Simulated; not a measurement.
# Pb2Sb2O4Cl2, a composed functional: a self-consistent calculation at fixed positions

Program: an electronic-structure code (development build), plane waves with its own PAW datasets. The cell is strained, with displaced atoms. It was generated, and needn't be a real material.

## Input

Lengths are in Å, energies in eV and positions fractional. Keys for the starting density, mixing and convergence are left out.

```yaml
crystal:
  lattice:
    - [5.449636, 0.004299, -0.019916]
    - [2.720121, -5.990885, -0.016059]
    - [0.019365, -0.005429, -5.332807]
  atoms:
    - { symbol: Pb, position: [0.385841, 0.230623, 0.748401] }
    - { symbol: Pb, position: [0.622568, 0.762572, 0.250762] }
    - { symbol: Sb, position: [0.079163, 0.843279, 0.753811] }
    - { symbol: Sb, position: [0.919499, 0.152846, 0.249112] }
    - { symbol: O, position: [0.223778, 0.993472, 0.001947] }
    - { symbol: O, position: [0.790887, 0.998258, 0.502631] }
    - { symbol: O, position: [0.785523, 0.00485, 0.986138] }
    - { symbol: O, position: [0.218136, 0.002101, 0.499518] }
    - { symbol: Cl, position: [0.738993, 0.516744, 0.754099] }
    - { symbol: Cl, position: [0.254825, 0.488137, 0.240994] }
kpoints:
  mp_grid: { grid: [4, 3, 4], shift: [0.0, 0.0, 0.0] }
magnetization:
  spin_polarized: false
scf:
  occupations: { method: fermi_dirac }
  lower_state_search: "off"
hamiltonian:
  pseudopotentials: { kind: paw }
  xc:
    exchange: { pbe: { weight: 1.0, kappa: 0.677, mu: 0.1653 } }
    correlation: pbe
basis:
  ecutwfc: 420
```

## Result

- Free energy: -40875.6484 eV per cell, -4087.5648 eV per atom (its zero depends on the PAW datasets)
- Energy extrapolated to zero smearing: -40875.6484 eV per cell
- Valence electrons: 96
- k-points at the start of the run: 26
- Spin: not polarised

Electrons near each atom are the smooth valence density's integral over a sphere (radii in Å: Pb 1.40, Sb 1.40, O 0.95, Cl 1.28). The spheres may overlap, only waves up to 11 Å⁻¹ are summed, and the values aren't ionic charges.

| Atom | Electrons |
|---|---|
| Pb 1 | 11.86 |
| Pb 2 | 11.84 |
| Sb 3 | 13.66 |
| Sb 4 | 13.57 |
| O 5 | 5.77 |
| O 6 | 5.80 |
| O 7 | 5.80 |
| O 8 | 5.76 |
| Cl 9 | 6.19 |
| Cl 10 | 6.19 |

Long-wave Fourier components of the smooth valence density, as its integral over the cell times exp(-iG·r), in electrons:

| h k l | d, Å | Re | Im |
|---|---|---|---|
| 0 1 0 | 5.993 | 27.0 | 0.45 |
| 0 0 1 | 5.333 | 0.63 | 0.51 |
| 1 0 0 | 4.964 | 9.06 | 0.33 |
| 1 1 0 | 4.958 | 9.50 | 0.28 |
| 0 1 1 | 3.988 | -0.05 | 0.90 |
| 0 1 -1 | 3.980 | -0.48 | -0.37 |
| 1 1 1 | 3.645 | -12.3 | 0.24 |
| 1 0 1 | 3.644 | 12.4 | -0.55 |
| 1 0 -1 | 3.623 | -12.4 | 0.15 |
| 1 1 -1 | 3.618 | 13.2 | 0.12 |
| 1 -1 0 | 3.225 | 15.9 | -0.55 |
| 1 2 0 | 3.220 | 16.8 | 0.08 |
| 0 2 0 | 2.997 | 3.65 | -0.92 |
| 1 2 1 | 2.764 | -33.5 | -0.45 |

This state isn't known to be the ground state.
